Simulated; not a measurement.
# RhMn2C2, PBE: a self-consistent calculation at fixed positions

Program: an electronic-structure code (development build), plane waves with its own PAW datasets. The cell is a known structure type with other elements put in, then strained and with its atoms displaced. It was generated, and needn't be a real material.

## Input

Lengths are in Å, energies in eV and positions fractional. Keys for the starting density, mixing and convergence are left out.

```yaml
crystal:
  lattice:
    - [0.077119, 3.212834, -0.031102]
    - [3.234179, 0.077119, -0.035671]
    - [1.717517, 1.698919, -5.366377]
  atoms:
    - { symbol: Rh, position: [0.996738, 0.00564, 0.998084] }
    - { symbol: Mn, position: [0.738532, 0.2546, 0.499309] }
    - { symbol: Mn, position: [0.263969, 0.757417, 0.491833] }
    - { symbol: C, position: [0.31538, 0.333527, 0.322229] }
    - { symbol: C, position: [0.661666, 0.667569, 0.657082] }
kpoints:
  mp_grid: { grid: [6, 6, 4], shift: [0.5, 0.5, 0.0] }
magnetization:
  spin_polarized: false
scf:
  occupations: { method: fermi_dirac }
  lower_state_search: "off"
hamiltonian:
  pseudopotentials: { kind: paw }
  xc: pbe
basis:
  ecutwfc: 420
```

## Result

- Free energy: -14697.6866 eV per cell, -2939.5373 eV per atom (its zero depends on the PAW datasets)
- Energy extrapolated to zero smearing: -14697.5687 eV per cell
- Valence electrons: 55
- k-points at the start of the run: 72
- Spin: not polarised

Electrons near each atom are the smooth valence density's integral over a sphere (radii in Å: Rh 1.40, Mn 1.40, C 1.06). The spheres may overlap, only waves up to 11 Å⁻¹ are summed, and the values aren't ionic charges.

| Atom | Electrons |
|---|---|
| Rh 1 | 15.75 |
| Mn 2 | 16.67 |
| Mn 3 | 16.67 |
| C 4 | 4.12 |
| C 5 | 4.23 |

Long-wave Fourier components of the smooth valence density, as its integral over the cell times exp(-iG·r), in electrons:

| h k l | d, Å | Re | Im |
|---|---|---|---|
| 0 0 1 | 5.331 | -15.1 | -0.77 |
| 0 1 1 | 3.111 | 8.87 | -0.42 |
| 1 0 1 | 3.090 | 9.58 | 0.02 |
| 0 1 0 | 3.073 | 8.71 | -0.38 |
| 1 0 0 | 3.057 | 6.97 | 0.09 |
| 0 0 2 | 2.666 | 27.0 | 1.04 |
| 0 1 2 | 2.417 | 11.5 | 0.34 |
| 1 0 2 | 2.405 | 11.4 | 1.06 |
| 0 1 -1 | 2.365 | 11.3 | -0.59 |
| 1 0 -1 | 2.360 | 13.6 | 0.04 |
| 1 1 1 | 2.333 | -5.73 | 0.75 |
| 1 -1 0 | 2.225 | -5.72 | 0.18 |
| 1 1 2 | 2.161 | 22.3 | -0.05 |
| 1 1 0 | 2.115 | 21.5 | -0.96 |

This state isn't known to be the ground state.
